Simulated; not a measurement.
# Ir2Mg6, HSE06: a self-consistent calculation at fixed positions

Program: an electronic-structure code (development build), plane waves with its own PAW datasets. The cell is a crystal's, with a point defect. It was generated, and needn't be a real material.

## Input

Lengths are in Å, energies in eV and positions fractional. Keys for the starting density, mixing and convergence are left out.

```yaml
crystal:
  lattice:
    - [4.518009, 0.069732, -0.118898]
    - [-2.198615, 3.86841, 0.179848]
    - [-0.215084, 0.251492, 8.040715]
  atoms:
    - { symbol: Ir, position: [0.341362, 0.61808, 0.599438] }
    - { symbol: Mg, position: [0.639851, 0.363711, 0.07507] }
    - { symbol: Mg, position: [0.315101, 0.691548, 0.878955] }
    - { symbol: Mg, position: [0.619174, 0.295451, 0.396958] }
    - { symbol: Mg, position: [0.063384, 0.017529, 0.248561] }
    - { symbol: Mg, position: [0.061934, 0.014443, 0.717744] }
    - { symbol: Mg, position: [0.392069, 0.704537, 0.299569] }
    - { symbol: Ir, position: [0.649193, 0.310292, 0.751125] }
kpoints:
  mp_grid: { grid: [3, 3, 1], shift: [0, 0, 0] }
magnetization:
  spin_polarized: false
scf:
  occupations: { method: gaussian, width: 0.0216 }
hamiltonian:
  pseudopotentials: { kind: paw }
  xc: hse06
basis:
  ecutwfc: 420
```

## Result

The hybrid ran on the mesh above. Its free energy and density were then corrected to a 5×5×3 mesh, by adding the change that a PBE run showed between the two meshes.

- Free energy: -35415.5254 eV per cell, -4426.9407 eV per atom (its zero depends on the PAW datasets)
- Valence electrons: 94
- k-points at the start of the run: 5
- Spin: not polarised

Electrons near each atom are the smooth valence density's integral over a sphere (radii in Å: Ir 1.40, Mg 1.40). The spheres may overlap, only waves up to 11 Å⁻¹ are summed, and the values aren't ionic charges.

| Atom | Electrons |
|---|---|
| Ir 1 | 16.11 |
| Mg 2 | 9.14 |
| Mg 3 | 9.43 |
| Mg 4 | 9.25 |
| Mg 5 | 9.18 |
| Mg 6 | 9.52 |
| Mg 7 | 9.50 |
| Ir 8 | 16.12 |

Long-wave Fourier components of the smooth valence density, as its integral over the cell times exp(-iG·r), in electrons:

| h k l | d, Å | Re | Im |
|---|---|---|---|
| 0 0 1 | 8.020 | -9.71 | 12.4 |
| 0 0 2 | 4.010 | -23.3 | -1.08 |
| 1 0 0 | 3.962 | -19.8 | -7.34 |
| 0 1 0 | 3.896 | -10.4 | -3.36 |
| 1 -1 0 | 3.849 | -6.96 | -4.95 |
| 0 1 1 | 3.595 | 2.52 | -8.49 |
| 1 -1 -1 | 3.580 | 0.00 | -2.79 |
| 1 0 -1 | 3.575 | 1.10 | 7.57 |
| 1 0 1 | 3.530 | 5.74 | 4.66 |
| 0 1 -1 | 3.420 | 0.31 | 2.79 |
| 1 -1 1 | 3.369 | -2.73 | -13.7 |
| 1 -1 -2 | 2.891 | -7.93 | 14.3 |
| 0 1 2 | 2.887 | -15.9 | 4.19 |
| 1 0 -2 | 2.841 | -7.84 | 7.93 |

This state isn't known to be the ground state.
